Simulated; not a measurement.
# Tb3Sn3OLi4Zn2, r2SCAN: a self-consistent calculation at fixed positions

Program: an electronic-structure code (development build), plane waves with its own PAW datasets. The cell is a stack of two films. It was generated, and needn't be a real material.

## Input

Lengths are in Å, energies in eV and positions fractional. Keys for the starting density, mixing and convergence are left out.

```yaml
crystal:
  lattice:
    - [4.884589, 0.004642, -0.035402]
    - [-0.004642, -4.916489, 0.041515]
    - [-0.090573, -0.106212, 12.806488]
  atoms:
    - { symbol: Tb, position: [0.191032, 0.829206, 0.094072] }
    - { symbol: Tb, position: [0.639016, 0.769107, 0.288263] }
    - { symbol: Tb, position: [0.648689, 0.289148, 0.10661] }
    - { symbol: Sn, position: [0.1249, 0.345339, 0.287335] }
    - { symbol: O, position: [0.737664, 0.835856, 0.099232] }
    - { symbol: Li, position: [0.977822, 0.419191, 0.646503] }
    - { symbol: Li, position: [0.460061, 0.946989, 0.905396] }
    - { symbol: Li, position: [0.462131, 0.983069, 0.644787] }
    - { symbol: Li, position: [0.967205, 0.462463, 0.904033] }
    - { symbol: Sn, position: [0.955841, 0.970788, 0.520992] }
    - { symbol: Sn, position: [0.463057, 0.462138, 0.755784] }
    - { symbol: Zn, position: [0.465408, 0.413451, 0.511852] }
    - { symbol: Zn, position: [0.9349, 0.947611, 0.771605] }
kpoints:
  mp_grid: { grid: [4, 4, 2], shift: [0.0, 0.5, 0.0] }
magnetization:
  spin_polarized: false
scf:
  occupations: { method: fermi_dirac, width: 0.0214 }
hamiltonian:
  pseudopotentials: { kind: paw }
  xc: r2scan
basis:
  ecutwfc: 500
```

## Result

- Free energy: -56013.8859 eV per cell, -4308.7605 eV per atom (its zero depends on the PAW datasets)
- Energy extrapolated to zero smearing: -56013.8699 eV per cell
- Valence electrons: 141
- k-points at the start of the run: 16
- Spin: not polarised

Electrons near each atom are the smooth valence density's integral over a sphere (radii in Å: Tb 1.40, Sn 1.40, O 0.95, Li 1.40, Zn 1.40). The spheres may overlap, only waves up to 11 Å⁻¹ are summed, and the values aren't ionic charges.

| Atom | Electrons |
|---|---|
| Tb 1 | 16.88 |
| Tb 2 | 16.76 |
| Tb 3 | 16.87 |
| Sn 4 | 12.24 |
| O 5 | 5.68 |
| Li 6 | 2.69 |
| Li 7 | 2.51 |
| Li 8 | 2.70 |
| Li 9 | 2.51 |
| Sn 10 | 12.13 |
| Sn 11 | 12.17 |
| Zn 12 | 10.91 |
| Zn 13 | 10.96 |

Long-wave Fourier components of the smooth valence density, as its integral over the cell times exp(-iG·r), in electrons:

| h k l | d, Å | Re | Im |
|---|---|---|---|
| 0 0 1 | 12.804 | 5.09 | -20.4 |
| 0 0 2 | 6.402 | -13.4 | -24.8 |
| 0 1 0 | 4.916 | 3.10 | 5.71 |
| 1 0 0 | 4.884 | -6.38 | 9.10 |
| 0 1 1 | 4.615 | 11.6 | 6.94 |
| 1 0 -1 | 4.585 | -6.69 | -2.92 |
| 0 1 -1 | 4.564 | -1.52 | 5.19 |
| 1 0 1 | 4.542 | 2.97 | 4.77 |
| 0 0 3 | 4.268 | -15.7 | -20.5 |
| 0 1 2 | 3.931 | 6.20 | -12.4 |
| 1 0 -2 | 3.910 | 1.12 | -7.98 |
| 0 1 -2 | 3.868 | 10.4 | 1.62 |
| 1 0 2 | 3.857 | 3.92 | -1.14 |
| 1 -1 0 | 3.468 | 26.2 | 0.85 |

This state isn't known to be the ground state.
